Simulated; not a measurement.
# Th2S4, PBE: a self-consistent calculation at fixed positions

Program: an electronic-structure code (development build), plane waves with its own PAW datasets. The cell is a known structure type with other elements put in, at an estimated volume. It was generated, and needn't be a real material.

## Input

Lengths are in Å, energies in eV and positions fractional. Keys for the starting density, mixing and convergence are left out.

```yaml
crystal:
  lattice:
    - [0.0, 4.111717, 4.111717]
    - [4.111717, 0.0, 4.111717]
    - [4.111717, 4.111717, 0.0]
  atoms:
    - { symbol: Th, position: [0.0, 0.0, 0.0] }
    - { symbol: Th, position: [0.25, 0.25, 0.25] }
    - { symbol: S, position: [0.625, 0.625, 0.625] }
    - { symbol: S, position: [0.125, 0.625, 0.625] }
    - { symbol: S, position: [0.625, 0.625, 0.125] }
    - { symbol: S, position: [0.625, 0.125, 0.625] }
kpoints:
  mp_grid: { grid: [4, 4, 4], shift: [0.0, 0.0, 0.0] }
magnetization:
  spin_polarized: false
scf:
  occupations: { method: fermi_dirac }
  lower_state_search: "off"
hamiltonian:
  pseudopotentials: { kind: paw }
  xc: pbe
basis:
  ecutwfc: 420
```

## Result

- Free energy: -30076.1507 eV per cell, -5012.6918 eV per atom (its zero depends on the PAW datasets)
- Energy extrapolated to zero smearing: -30076.0047 eV per cell
- Valence electrons: 48
- k-points at the start of the run: 8
- Spin: not polarised

Electrons near each atom are the smooth valence density's integral over a sphere (radii in Å: Th 1.40, S 1.32). The spheres may overlap, only waves up to 11 Å⁻¹ are summed, and the values aren't ionic charges.

| Atom | Electrons |
|---|---|
| Th 1 | 8.48 |
| Th 2 | 8.48 |
| S 3 | 5.09 |
| S 4 | 5.09 |
| S 5 | 5.09 |
| S 6 | 5.09 |

Long-wave Fourier components of the smooth valence density, as its integral over the cell times exp(-iG·r), in electrons:

| h k l | d, Å | Re | Im |
|---|---|---|---|
| 0 0 1 | 4.748 | 1.12 | -1.12 |
| 0 1 0 | 4.748 | 1.12 | -1.12 |
| 1 0 0 | 4.748 | 1.12 | -1.12 |
| 1 1 1 | 4.748 | 1.12 | 1.12 |
| 0 1 -1 | 2.907 | 6.99 | 0.00 |
| 1 0 -1 | 2.907 | 6.99 | 0.00 |
| 1 1 2 | 2.907 | 6.99 | 0.00 |
| 1 -1 0 | 2.907 | 6.99 | 0.00 |
| 1 2 1 | 2.907 | 6.99 | 0.00 |
| 2 1 1 | 2.907 | 6.99 | 0.00 |
| 0 1 2 | 2.479 | 4.82 | 4.82 |
| 0 2 1 | 2.479 | 4.82 | 4.82 |
| 1 0 2 | 2.479 | 4.82 | 4.82 |
| 1 1 -1 | 2.479 | 4.82 | -4.82 |

This state isn't known to be the ground state.
